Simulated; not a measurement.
# Nd2Fe4, r2SCAN: a self-consistent calculation at fixed positions

Program: an electronic-structure code (development build), plane waves with its own PAW datasets. The cell is a known structure type with other elements put in, at an estimated volume. It was generated, and needn't be a real material.

## Input

Lengths are in Å, energies in eV and positions fractional. Keys for the starting density, mixing and convergence are left out.

```yaml
crystal:
  lattice:
    - [0.0, 4.024667, 4.024667]
    - [4.024667, 0.0, 4.024667]
    - [4.024667, 4.024667, 0.0]
  atoms:
    - { symbol: Nd, position: [0.0, 0.0, 0.0] }
    - { symbol: Nd, position: [0.25, 0.25, 0.25] }
    - { symbol: Fe, position: [0.625, 0.625, 0.625] }
    - { symbol: Fe, position: [0.125, 0.625, 0.625] }
    - { symbol: Fe, position: [0.625, 0.625, 0.125] }
    - { symbol: Fe, position: [0.625, 0.125, 0.625] }
kpoints:
  mp_grid: { grid: [4, 4, 4], shift: [0.0, 0.0, 0.0] }
magnetization:
  spin_polarized: false
scf:
  occupations: { method: fermi_dirac }
  lower_state_search: standard
hamiltonian:
  pseudopotentials: { kind: paw }
  xc: r2scan
basis:
  ecutwfc: 500
```

## Result

- Free energy: -32620.7724 eV per cell, -5436.7954 eV per atom (its zero depends on the PAW datasets)
- Energy extrapolated to zero smearing: -32620.2245 eV per cell
- Valence electrons: 92
- k-points at the start of the run: 36 (the crystal's symmetry wasn't imposed)
- Spin: not polarised

Electrons near each atom are the smooth valence density's integral over a sphere (radii in Å: Nd 1.40, Fe 1.40). The spheres may overlap, only waves up to 11 Å⁻¹ are summed, and the values aren't ionic charges.

| Atom | Electrons |
|---|---|
| Nd 1 | 11.44 |
| Nd 2 | 11.44 |
| Fe 3 | 15.22 |
| Fe 4 | 15.22 |
| Fe 5 | 15.22 |
| Fe 6 | 15.22 |

Long-wave Fourier components of the smooth valence density, as its integral over the cell times exp(-iG·r), in electrons:

| h k l | d, Å | Re | Im |
|---|---|---|---|
| 0 0 1 | 4.647 | -9.72 | 9.72 |
| 0 1 0 | 4.647 | -9.72 | 9.72 |
| 1 0 0 | 4.647 | -9.72 | 9.72 |
| 1 1 1 | 4.647 | -9.72 | -9.72 |
| 1 2 1 | 2.846 | 12.1 | 0.00 |
| 2 1 1 | 2.846 | 12.1 | 0.00 |
| 0 1 -1 | 2.846 | 12.1 | 0.00 |
| 1 0 -1 | 2.846 | 12.1 | 0.00 |
| 1 1 2 | 2.846 | 12.1 | 0.00 |
| 1 -1 0 | 2.846 | 12.1 | 0.00 |
| 0 1 2 | 2.427 | 18.8 | 18.8 |
| 0 2 1 | 2.427 | 18.8 | 18.8 |
| 1 0 2 | 2.427 | 18.8 | 18.8 |
| 1 1 -1 | 2.427 | 18.8 | -18.8 |

This state isn't known to be the ground state.
